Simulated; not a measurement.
# HfF6Li2, a composed functional: a self-consistent calculation at fixed positions

Program: an electronic-structure code (development build), plane waves with its own PAW datasets. The cell is a known structure type with other elements put in, at an estimated volume. It was generated, and needn't be a real material.

## Input

Lengths are in Å, energies in eV and positions fractional. Keys for the starting density, mixing and convergence are left out.

```yaml
crystal:
  lattice:
    - [2.500225, 4.330513, 0.0]
    - [-2.500225, 4.330513, 0.0]
    - [0.0, 0.0, 4.68343]
  atoms:
    - { symbol: Hf, position: [0.0, 0.0, 0.0] }
    - { symbol: F, position: [0.6724, 0.3276, 0.255] }
    - { symbol: F, position: [0.0, 0.6724, 0.255] }
    - { symbol: F, position: [0.3276, 0.0, 0.255] }
    - { symbol: F, position: [0.0, 0.3276, 0.745] }
    - { symbol: F, position: [0.3276, 0.6724, 0.745] }
    - { symbol: F, position: [0.6724, 0.0, 0.745] }
    - { symbol: Li, position: [0.3333, 0.3334, 0.5] }
    - { symbol: Li, position: [0.6667, 0.6666, 0.5] }
kpoints:
  mp_grid: { grid: [4, 4, 4], shift: [0.0, 0.0, 0.5] }
magnetization:
  spin_polarized: false
scf:
  occupations: { method: cold, width: 0.1016 }
  lower_state_search: "off"
hamiltonian:
  pseudopotentials: { kind: paw }
  xc: { exchange: { rpw86: 0.38, pbe: 0.62 }, correlation: lda }
basis:
  ecutwfc: 420
```

## Result

- Free energy: -21185.4648 eV per cell, -2353.9405 eV per atom (its zero depends on the PAW datasets)
- Energy extrapolated to zero smearing: -21185.4648 eV per cell
- Valence electrons: 74
- k-points at the start of the run: 20
- Spin: not polarised

Electrons near each atom are the smooth valence density's integral over a sphere (radii in Å: Hf 1.40, F 0.96, Li 1.40). The spheres may overlap, only waves up to 11 Å⁻¹ are summed, and the values aren't ionic charges.

| Atom | Electrons |
|---|---|
| Hf 1 | 24.29 |
| F 2 | 6.77 |
| F 3 | 6.77 |
| F 4 | 6.77 |
| F 5 | 6.77 |
| F 6 | 6.77 |
| F 7 | 6.77 |
| Li 8 | 3.35 |
| Li 9 | 3.35 |

Long-wave Fourier components of the smooth valence density, as its integral over the cell times exp(-iG·r), in electrons:

| h k l | d, Å | Re | Im |
|---|---|---|---|
| 0 0 1 | 4.683 | 15.5 | 0.00 |
| 0 1 0 | 4.330 | 19.2 | 0.00 |
| 1 0 0 | 4.330 | 19.2 | 0.00 |
| 1 1 0 | 4.330 | 19.2 | 0.00 |
| 0 1 1 | 3.180 | 19.7 | 0.00 |
| 0 1 -1 | 3.180 | 19.7 | 0.00 |
| 1 0 1 | 3.180 | 19.7 | 0.00 |
| 1 0 -1 | 3.180 | 19.7 | 0.00 |
| 1 1 1 | 3.180 | 19.7 | 0.00 |
| 1 1 -1 | 3.180 | 19.7 | 0.00 |
| 1 -1 0 | 2.500 | 3.84 | 0.00 |
| 1 2 0 | 2.500 | 3.84 | 0.00 |
| 2 1 0 | 2.500 | 3.84 | 0.00 |
| 0 0 2 | 2.342 | -10.4 | 0.00 |

This state isn't known to be the ground state.
